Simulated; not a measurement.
# MnF3K, PBE: a self-consistent calculation at fixed positions

Program: an electronic-structure code (development build), plane waves with its own PAW datasets. The cell is a known structure type with other elements put in, at an estimated volume. It was generated, and needn't be a real material.

## Input

Lengths are in Å, energies in eV and positions fractional. Keys for the starting density, mixing and convergence are left out.

```yaml
crystal:
  lattice:
    - [4.38227888, 0.0, 0.0]
    - [0.0, 4.38227888, 0.0]
    - [0.0, 0.0, 4.38227888]
  atoms:
    - { symbol: Mn, position: [0.0, 0.0, 0.0], spin: 5.0 }
    - { symbol: F, position: [0.5, 0.0, 0.0] }
    - { symbol: F, position: [0.0, 0.5, 0.0] }
    - { symbol: F, position: [0.0, 0.0, 0.5] }
    - { symbol: K, position: [0.5, 0.5, 0.5] }
kpoints:
  mp_grid: { grid: [4, 4, 4], shift: [0.0, 0.0, 0.0] }
magnetization:
  spin_polarized: true
scf:
  occupations: { method: fermi_dirac }
hamiltonian:
  pseudopotentials: { kind: paw }
  xc: pbe
basis:
  ecutwfc: 420
```

## Result

- Free energy: -7866.0504 eV per cell, -1573.2101 eV per atom (its zero depends on the PAW datasets)
- Energy extrapolated to zero smearing: -7866.0504 eV per cell
- Valence electrons: 45
- k-points at the start of the run: 10
- Spin: collinear
- Total spin moment of the cell: about 5.0 μB

Electrons near each atom are the smooth valence density's integral over a sphere (radii in Å: Mn 1.40, F 0.96, K 1.40). The spheres may overlap, only waves up to 11 Å⁻¹ are summed, and the values aren't ionic charges. The spin moments are the program's own, from other spheres that don't overlap.

| Atom | Electrons | Spin moment, μB |
|---|---|---|
| Mn 1 | 13.87 | 4.27 |
| F 2 | 6.69 | 0.07 |
| F 3 | 6.69 | 0.07 |
| F 4 | 6.69 | 0.07 |
| K 5 | 7.79 | 0.00 |

Long-wave Fourier components of the smooth valence density, as its integral over the cell times exp(-iG·r), in electrons:

| h k l | d, Å | Re | Im |
|---|---|---|---|
| 0 0 1 | 4.382 | 12.0 | 0.00 |
| 0 1 0 | 4.382 | 12.0 | 0.00 |
| 1 0 0 | 4.382 | 12.0 | 0.00 |
| 0 1 1 | 3.099 | 10.0 | 0.00 |
| 0 1 -1 | 3.099 | 10.0 | 0.00 |
| 1 0 1 | 3.099 | 10.0 | 0.00 |
| 1 0 -1 | 3.099 | 10.0 | 0.00 |
| 1 1 0 | 3.099 | 10.0 | 0.00 |
| 1 -1 0 | 3.099 | 10.0 | 0.00 |
| 1 1 1 | 2.530 | -9.80 | 0.00 |
| 1 1 -1 | 2.530 | -9.80 | 0.00 |
| 1 -1 1 | 2.530 | -9.80 | 0.00 |
| 1 -1 -1 | 2.530 | -9.80 | 0.00 |
| 0 0 2 | 2.191 | 24.9 | 0.00 |

This state isn't known to be the ground state.
